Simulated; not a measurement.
# Ni3BPr, PBE: a self-consistent calculation at fixed positions

Program: an electronic-structure code (development build), plane waves with its own PAW datasets. The cell is a known structure type with other elements put in, at an estimated volume. It was generated, and needn't be a real material.

## Input

Lengths are in Å, energies in eV and positions fractional. Keys for the starting density, mixing and convergence are left out.

```yaml
crystal:
  lattice:
    - [3.732519, 0.0, 0.0]
    - [0.0, 3.732519, 0.0]
    - [0.0, 0.0, 4.72848]
  atoms:
    - { symbol: Ni, position: [0.0, 0.5, 0.5] }
    - { symbol: Ni, position: [0.5, 0.0, 0.5] }
    - { symbol: B, position: [0.5, 0.5, 0.665] }
    - { symbol: Pr, position: [0.0, 0.0, 0.0] }
    - { symbol: Ni, position: [0.5, 0.5, 0.1076] }
kpoints:
  mp_grid: { grid: [5, 5, 4], shift: [0.0, 0.0, 0.0] }
magnetization:
  spin_polarized: false
scf:
  occupations: { method: cold, width: 0.0167 }
  lower_state_search: "off"
hamiltonian:
  pseudopotentials: { kind: paw }
  xc: pbe
basis:
  ecutwfc: 420
```

## Result

- Free energy: -24610.9841 eV per cell, -4922.1968 eV per atom (its zero depends on the PAW datasets)
- Energy extrapolated to zero smearing: -24610.9840 eV per cell
- Valence electrons: 70
- k-points at the start of the run: 18
- Spin: not polarised

Electrons near each atom are the smooth valence density's integral over a sphere (radii in Å: Ni 1.38, B 1.15, Pr 1.40). The spheres may overlap, only waves up to 11 Å⁻¹ are summed, and the values aren't ionic charges.

| Atom | Electrons |
|---|---|
| Ni 1 | 18.01 |
| Ni 2 | 18.01 |
| B 3 | 3.02 |
| Pr 4 | 10.67 |
| Ni 5 | 17.94 |

Long-wave Fourier components of the smooth valence density, as its integral over the cell times exp(-iG·r), in electrons:

| h k l | d, Å | Re | Im |
|---|---|---|---|
| 0 0 1 | 4.729 | -11.6 | -8.03 |
| 0 1 0 | 3.732 | -9.40 | 0.00 |
| 1 0 0 | 3.732 | -9.40 | 0.00 |
| 0 1 1 | 2.930 | -4.49 | 7.24 |
| 0 1 -1 | 2.930 | -4.49 | -7.24 |
| 1 0 1 | 2.930 | -4.49 | 7.24 |
| 1 0 -1 | 2.930 | -4.49 | -7.24 |
| 1 1 0 | 2.639 | -7.08 | 0.00 |
| 1 -1 0 | 2.639 | -7.08 | 0.00 |
| 0 0 2 | 2.364 | 29.5 | -12.4 |
| 1 1 1 | 2.305 | 35.4 | -6.61 |
| 1 1 -1 | 2.305 | 35.4 | 6.61 |
| 1 -1 1 | 2.305 | 35.4 | -6.61 |
| 1 -1 -1 | 2.305 | 35.4 | 6.61 |

This state isn't known to be the ground state.
